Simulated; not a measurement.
# Sn2Tl4As4S12, PBE: a self-consistent calculation at fixed positions

Program: an electronic-structure code (development build), plane waves with its own PAW datasets. The cell is strained, with displaced atoms. It was generated, and needn't be a real material.

## Input

Lengths are in Å, energies in eV and positions fractional. Keys for the starting density, mixing and convergence are left out.

```yaml
crystal:
  lattice:
    - [6.799413, 0.031836, -7.026395]
    - [-3.456714, 5.688179, -0.078864]
    - [6.978751, -0.059949, 7.193617]
  atoms:
    - { symbol: Sn, position: [0.991004, 0.010432, 0.985786] }
    - { symbol: Sn, position: [0.487458, 0.973563, 0.480638] }
    - { symbol: Tl, position: [0.459848, 0.675966, 0.862405] }
    - { symbol: Tl, position: [0.978426, 0.671286, 0.351845] }
    - { symbol: Tl, position: [0.026716, 0.379029, 0.634685] }
    - { symbol: Tl, position: [0.550481, 0.335858, 0.154728] }
    - { symbol: As, position: [0.203102, 0.662953, 0.15209] }
    - { symbol: As, position: [0.717759, 0.710554, 0.652951] }
    - { symbol: As, position: [0.307209, 0.300605, 0.37363] }
    - { symbol: As, position: [0.794735, 0.386038, 0.881765] }
    - { symbol: S, position: [0.198234, 0.35739, 0.956643] }
    - { symbol: S, position: [0.717696, 0.310972, 0.47034] }
    - { symbol: S, position: [0.42468, 0.854783, 0.209229] }
    - { symbol: S, position: [0.948193, 0.860802, 0.713806] }
    - { symbol: S, position: [0.18126, 0.788404, 0.950555] }
    - { symbol: S, position: [0.682326, 0.821708, 0.446526] }
    - { symbol: S, position: [0.276296, 0.658001, 0.513723] }
    - { symbol: S, position: [0.791078, 0.694168, 0.011005] }
    - { symbol: S, position: [0.054977, 0.074957, 0.259984] }
    - { symbol: S, position: [0.554701, 0.100051, 0.760467] }
    - { symbol: S, position: [0.311613, 0.197079, 0.532772] }
    - { symbol: S, position: [0.830069, 0.221842, 0.064241] }
kpoints:
  mp_grid: { grid: [2, 3, 2], shift: [0.0, 0.5, 0.5] }
magnetization:
  spin_polarized: false
scf:
  occupations: { method: fermi_dirac, width: 0.0214 }
  lower_state_search: "off"
hamiltonian:
  pseudopotentials: { kind: paw }
  xc: pbe
basis:
  ecutwfc: 420
```

## Result

- Free energy: -88076.8139 eV per cell, -4003.4915 eV per atom (its zero depends on the PAW datasets)
- Energy extrapolated to zero smearing: -88076.8139 eV per cell
- Valence electrons: 212
- k-points at the start of the run: 6
- Spin: not polarised

Electrons near each atom are the smooth valence density's integral over a sphere (radii in Å: Sn 1.40, Tl 1.40, As 1.40, S 1.32). The spheres may overlap, only waves up to 11 Å⁻¹ are summed, and the values aren't ionic charges.

| Atom | Electrons |
|---|---|
| Sn 1 | 12.34 |
| Sn 2 | 12.32 |
| Tl 3 | 11.13 |
| Tl 4 | 11.17 |
| Tl 5 | 11.14 |
| Tl 6 | 11.12 |
| As 7 | 14.39 |
| As 8 | 14.03 |
| As 9 | 14.40 |
| As 10 | 14.29 |
| S 11 | 5.35 |
| S 12 | 5.17 |
| S 13 | 5.58 |
| S 14 | 5.49 |
| S 15 | 5.20 |
| S 16 | 5.26 |
| S 17 | 5.27 |
| S 18 | 5.66 |
| S 19 | 5.26 |
| S 20 | 5.25 |
| S 21 | 5.63 |
| S 22 | 5.28 |

Long-wave Fourier components of the smooth valence density, as the integral over the cell of the density times exp(-iG·r), in electrons:

| h k l | d, Å | Re | Im |
|---|---|---|---|
| 0 0 1 | 9.126 | -0.19 | -2.87 |
| 1 0 0 | 8.997 | 3.02 | -0.20 |
| 1 0 -1 | 7.108 | 48.2 | 2.08 |
| 0 1 -1 | 6.077 | -0.27 | 4.30 |
| 1 -1 0 | 5.969 | -5.17 | -2.74 |
| 1 -1 1 | 5.900 | -17.1 | 4.37 |
| 1 0 1 | 5.880 | -13.1 | 7.46 |
| 0 1 0 | 5.681 | -13.1 | 8.72 |
| 0 1 -2 | 4.603 | 4.33 | -8.50 |
| 0 0 2 | 4.563 | 17.9 | 6.18 |
| 2 0 0 | 4.499 | 1.04 | 4.04 |
| 2 -1 0 | 4.479 | 26.3 | 1.15 |
| 1 1 -1 | 4.466 | 27.8 | 2.63 |
| 1 0 -2 | 4.417 | -1.76 | 3.52 |

This state isn't known to be the ground state.
